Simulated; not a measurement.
# S2Ag2Cu2, HSE06: a self-consistent calculation at fixed positions

Program: an electronic-structure code (development build), plane waves with its own PAW datasets. The cell is strained, with displaced atoms. It was generated, and needn't be a real material.

## Input

Lengths are in Å, energies in eV and positions fractional. Keys for the starting density, mixing and convergence are left out.

```yaml
crystal:
  lattice:
    - [1.990064, 3.190938, 0.003194]
    - [2.017153, -3.207452, 0.002463]
    - [-0.011133, -0.000877, -7.785745]
  atoms:
    - { symbol: S, position: [0.793032, 0.261196, 0.747469] }
    - { symbol: S, position: [0.246168, 0.787491, 0.257574] }
    - { symbol: Ag, position: [0.945337, 0.962076, 0.975689] }
    - { symbol: Ag, position: [0.000375, 0.98199, 0.493474] }
    - { symbol: Cu, position: [0.45068, 0.552757, 0.76888] }
    - { symbol: Cu, position: [0.463165, 0.394972, 0.254626] }
kpoints:
  mp_grid: { grid: [2, 2, 1], shift: [0, 0, 0] }
magnetization:
  spin_polarized: true
scf:
  occupations: { method: fermi_dirac, width: 0.0111 }
hamiltonian:
  pseudopotentials: { kind: paw }
  xc: hse06
basis:
  ecutwfc: 420
```

## Result

The hybrid ran on the mesh above. Its free energy and density were then corrected to a 5×5×3 mesh, by adding the change that a PBE run showed between the two meshes.

- Free energy: -30240.8798 eV per cell, -5040.1466 eV per atom (its zero depends on the PAW datasets)
- Valence electrons: 88
- k-points at the start of the run: 4
- Spin: collinear, with every site's spin moment under 0.01 μB

Electrons near each atom are the smooth valence density's integral over a sphere (radii in Å: S 1.32, Ag 1.40, Cu 1.40). The spheres may overlap, only waves up to 11 Å⁻¹ are summed, and the values aren't ionic charges.

| Atom | Electrons |
|---|---|
| S 1 | 5.79 |
| S 2 | 5.89 |
| Ag 3 | 18.15 |
| Ag 4 | 18.14 |
| Cu 5 | 19.11 |
| Cu 6 | 19.19 |

Long-wave Fourier components of the smooth valence density, as the integral over the cell of the density times exp(-iG·r), in electrons:

| h k l | d, Å | Re | Im |
|---|---|---|---|
| 0 0 1 | 7.786 | 1.09 | 1.83 |
| 0 0 2 | 3.893 | -10.4 | 10.6 |
| 0 1 0 | 3.409 | 0.84 | 0.26 |
| 1 0 0 | 3.383 | -2.06 | -3.76 |
| 1 -1 0 | 3.199 | 46.3 | 2.46 |
| 0 1 -1 | 3.125 | 6.98 | 4.03 |
| 0 1 1 | 3.120 | -10.5 | 0.61 |
| 1 0 -1 | 3.106 | 2.90 | 1.65 |
| 1 0 1 | 3.100 | -7.24 | 6.38 |
| 1 -1 -1 | 2.959 | 17.1 | 4.26 |
| 1 -1 1 | 2.959 | -15.0 | 3.74 |
| 0 0 3 | 2.595 | -4.30 | 4.39 |
| 0 1 -2 | 2.567 | 45.9 | 7.19 |
| 0 1 2 | 2.562 | 42.4 | 8.37 |

This state isn't known to be the ground state.
